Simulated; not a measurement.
# C3N2H5, PBE: a self-consistent calculation at fixed positions

Program: an electronic-structure code (development build), plane waves with its own PAW datasets. The system is an isolated atom, molecule or cluster in a periodic box.

## Input

Lengths are in Å, energies in eV and positions fractional. Keys for the starting density, mixing and convergence are left out.

```yaml
crystal:
  lattice:
    - [11.810815, 0.0, 0.0]
    - [0.0, 12.306549, 0.0]
    - [0.0, 0.0, 13.229809]
  atoms:
    - { symbol: C, position: [0.494469187, 0.40406005, 0.414053272] }
    - { symbol: "N", position: [0.529204155, 0.498821277, 0.396925791] }
    - { symbol: "N", position: [0.60736244, 0.550800682, 0.470843096] }
    - { symbol: C, position: [0.569870651, 0.583795985, 0.55217775], spin: 1.0 }
    - { symbol: C, position: [0.448781559, 0.578628679, 0.584084059] }
    - { symbol: H, position: [0.519496964, 0.36357704, 0.483654798] }
    - { symbol: H, position: [0.436046241, 0.362333403, 0.362810252] }
    - { symbol: H, position: [0.39263756, 0.586437768, 0.520563855] }
    - { symbol: H, position: [0.434027191, 0.496276628, 0.613366358] }
    - { symbol: H, position: [0.43010973, 0.637666597, 0.637189748] }
kpoints:
  mp_grid: { grid: [1, 1, 1], shift: [0.0, 0.0, 0.0] }
magnetization:
  spin_polarized: true
scf:
  occupations: { method: fermi_dirac }
hamiltonian:
  pseudopotentials: { kind: paw }
  xc: pbe
basis:
  ecutwfc: 420
```

## Result

- Free energy: -1596.6267 eV per cell, -159.6627 eV per atom (its zero depends on the PAW datasets)
- Energy extrapolated to zero smearing: -1596.6262 eV per cell
- Valence electrons: 27
- k-points at the start of the run: 1
- Spin: collinear
- Total spin moment of the cell: about 1.0 μB

Electrons near each atom are the smooth valence density's integral over a sphere (radii in Å: C 1.06, N 1.02, H 0.66). The spheres may overlap, only waves up to 11 Å⁻¹ are summed, and the values aren't ionic charges. The spin moments are the program's own, from other spheres that don't overlap.

| Atom | Electrons | Spin moment, μB |
|---|---|---|
| C 1 | 4.83 | -0.01 |
| N 2 | 5.32 | 0.08 |
| N 3 | 5.39 | 0.03 |
| C 4 | 4.60 | 0.18 |
| C 5 | 4.73 | 0.02 |
| H 6 | 0.87 | 0.01 |
| H 7 | 0.86 | 0.01 |
| H 8 | 0.89 | 0.01 |
| H 9 | 0.86 | 0.00 |
| H 10 | 0.95 | 0.00 |

Long-wave Fourier components of the smooth valence density, as its integral over the cell times exp(-iG·r), in electrons:

| h k l | d, Å | Re | Im |
|---|---|---|---|
| 0 0 1 | 13.230 | -23.0 | -2.06 |
| 0 1 0 | 12.306 | -23.2 | 2.99 |
| 1 0 0 | 11.811 | -23.9 | 2.76 |
| 0 1 1 | 9.011 | 16.3 | -0.80 |
| 0 1 -1 | 9.011 | 23.2 | -4.82 |
| 1 0 1 | 8.811 | 21.7 | -0.81 |
| 1 0 -1 | 8.811 | 18.7 | -4.94 |
| 1 1 0 | 8.521 | 19.6 | -4.89 |
| 1 -1 0 | 8.521 | 21.3 | -0.59 |
| 1 1 1 | 7.164 | -14.7 | 3.47 |
| 1 1 -1 | 7.164 | -18.3 | 6.13 |
| 1 -1 1 | 7.164 | -22.8 | -1.90 |
| 1 -1 -1 | 7.164 | -13.6 | 3.37 |
| 0 0 2 | 6.615 | 13.3 | 3.03 |

This state isn't known to be the ground state.
